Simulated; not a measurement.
# CeCu2Si2, a composed functional: a self-consistent calculation at fixed positions

Program: an electronic-structure code (development build), plane waves with its own PAW datasets. The cell is strained, with displaced atoms. It was generated, and needn't be a real material.

## Input

Lengths are in Å, energies in eV and positions fractional. Keys for the starting density, mixing and convergence are left out.

```yaml
crystal:
  lattice:
    - [0.029597, 4.121676, 0.031077]
    - [4.163747, 0.029597, -0.001881]
    - [2.09895, 2.038006, -4.905422]
  atoms:
    - { symbol: Ce, position: [0.991881, 0.973, 0.991469] }
    - { symbol: Cu, position: [0.756692, 0.238648, 0.49364] }
    - { symbol: Cu, position: [0.236921, 0.725651, 0.514454] }
    - { symbol: Si, position: [0.360784, 0.372319, 0.23675] }
    - { symbol: Si, position: [0.588934, 0.584334, 0.769774] }
kpoints:
  mp_grid: { grid: [5, 5, 4], shift: [0.5, 0.0, 0.0] }
magnetization:
  spin_polarized: false
scf:
  occupations: { method: fermi_dirac }
  lower_state_search: "off"
hamiltonian:
  pseudopotentials: { kind: paw }
  xc: { exchange: { b88: 0.57, rpw86: 0.43 }, correlation: pbesol }
basis:
  ecutwfc: 420
```

## Result

- Free energy: -21213.0549 eV per cell, -4242.6110 eV per atom (its zero depends on the PAW datasets)
- Energy extrapolated to zero smearing: -21212.9617 eV per cell
- Valence electrons: 58
- k-points at the start of the run: 51
- Spin: not polarised

Electrons near each atom are the smooth valence density's integral over a sphere (radii in Å: Ce 1.40, Cu 1.40, Si 1.40). The spheres may overlap, only waves up to 11 Å⁻¹ are summed, and the values aren't ionic charges.

| Atom | Electrons |
|---|---|
| Ce 1 | 9.38 |
| Cu 2 | 18.75 |
| Cu 3 | 18.76 |
| Si 4 | 3.64 |
| Si 5 | 3.65 |

Long-wave Fourier components of the smooth valence density, as its integral over the cell times exp(-iG·r), in electrons:

| h k l | d, Å | Re | Im |
|---|---|---|---|
| 0 0 1 | 4.920 | -25.3 | 1.30 |
| 0 1 1 | 3.836 | 2.88 | 1.07 |
| 0 1 0 | 3.833 | 2.09 | 0.54 |
| 1 0 0 | 3.822 | 5.59 | -0.09 |
| 1 0 1 | 3.781 | 3.73 | 0.28 |
| 1 1 1 | 2.950 | -22.5 | -1.30 |
| 1 -1 0 | 2.908 | -22.4 | 2.20 |
| 1 0 -1 | 2.585 | 0.67 | -0.03 |
| 0 1 2 | 2.578 | 6.49 | 1.15 |
| 0 1 -1 | 2.575 | 6.83 | 0.89 |
| 1 0 2 | 2.547 | 2.09 | 0.66 |
| 1 1 0 | 2.541 | 29.8 | 4.28 |
| 1 1 2 | 2.519 | 29.5 | 3.17 |
| 1 -1 -1 | 2.516 | 29.6 | -2.31 |

This state isn't known to be the ground state.
